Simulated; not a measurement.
# Lu2Si2F8, PBEsol: a self-consistent calculation at fixed positions

Program: an electronic-structure code (development build), plane waves with its own PAW datasets. The cell is a slab in vacuum. It was generated, and needn't be a real material.

## Input

Lengths are in Å, energies in eV and positions fractional. Keys for the starting density, mixing and convergence are left out.

```yaml
crystal:
  lattice:
    - [3.800305, 0.0, 0.0]
    - [-0.005595, -5.101359, 0.0]
    - [0.0, 0.0, 23.84346406]
  atoms:
    - { symbol: Lu, position: [0.694146, 0.029322, 0.59919714] }
    - { symbol: Lu, position: [0.698563, 0.469132, 0.40776666] }
    - { symbol: Si, position: [0.253271, 0.479937, 0.55265156] }
    - { symbol: Si, position: [0.217717, 0.930321, 0.44949145] }
    - { symbol: F, position: [0.213741, 0.767436, 0.60237107] }
    - { symbol: F, position: [0.266116, 0.223147, 0.40028276] }
    - { symbol: F, position: [0.226997, 0.6153, 0.47907385] }
    - { symbol: F, position: [0.240281, 0.134535, 0.52278399] }
    - { symbol: F, position: [0.207786, 0.299892, 0.62218515] }
    - { symbol: F, position: [0.226136, 0.727894, 0.37781485] }
    - { symbol: F, position: [0.746624, 0.461584, 0.55034472] }
    - { symbol: F, position: [0.726226, 0.946759, 0.45047833] }
kpoints:
  mp_grid: { grid: [5, 4, 1], shift: [0.0, 0.5, 0.0] }
magnetization:
  spin_polarized: false
scf:
  occupations: { method: fermi_dirac }
hamiltonian:
  pseudopotentials: { kind: paw }
  xc: pbesol
basis:
  ecutwfc: 420
efield:
  axis: 3
  dipole_correction: true
```

## Result

- Free energy: -36869.3788 eV per cell, -3072.4482 eV per atom (its zero depends on the PAW datasets)
- Energy extrapolated to zero smearing: -36869.2851 eV per cell
- Valence electrons: 114
- k-points at the start of the run: 10
- Spin: not polarised

Electrons near each atom are the smooth valence density's integral over a sphere (radii in Å: Lu 1.40, Si 1.40, F 0.96). The spheres may overlap, only waves up to 11 Å⁻¹ are summed, and the values aren't ionic charges.

| Atom | Electrons |
|---|---|
| Lu 1 | 22.77 |
| Lu 2 | 22.87 |
| Si 3 | 4.66 |
| Si 4 | 4.69 |
| F 5 | 6.75 |
| F 6 | 6.77 |
| F 7 | 6.83 |
| F 8 | 6.75 |
| F 9 | 6.72 |
| F 10 | 6.70 |
| F 11 | 6.77 |
| F 12 | 6.77 |

Long-wave Fourier components of the smooth valence density, as its integral over the cell times exp(-iG·r), in electrons:

| h k l | d, Å | Re | Im |
|---|---|---|---|
| 0 0 1 | 23.843 | -96.6 | 1.15 |
| 0 0 2 | 11.922 | 52.0 | -1.12 |
| 0 0 3 | 7.948 | 0.25 | -0.45 |
| 0 0 4 | 5.961 | -39.6 | 2.83 |
| 0 1 0 | 5.101 | -1.94 | -6.97 |
| 0 1 1 | 4.989 | 5.89 | 24.3 |
| 0 1 -1 | 4.989 | -2.00 | -12.8 |
| 0 0 5 | 4.769 | 53.6 | -4.68 |
| 0 1 2 | 4.690 | -7.44 | -31.9 |
| 0 1 -2 | 4.690 | 3.60 | 26.9 |
| 0 1 3 | 4.293 | 5.99 | 26.6 |
| 0 1 -3 | 4.293 | -2.48 | -29.6 |
| 0 0 6 | 3.974 | -42.0 | 4.78 |
| 0 1 4 | 3.876 | -3.23 | -10.7 |

This state isn't known to be the ground state.
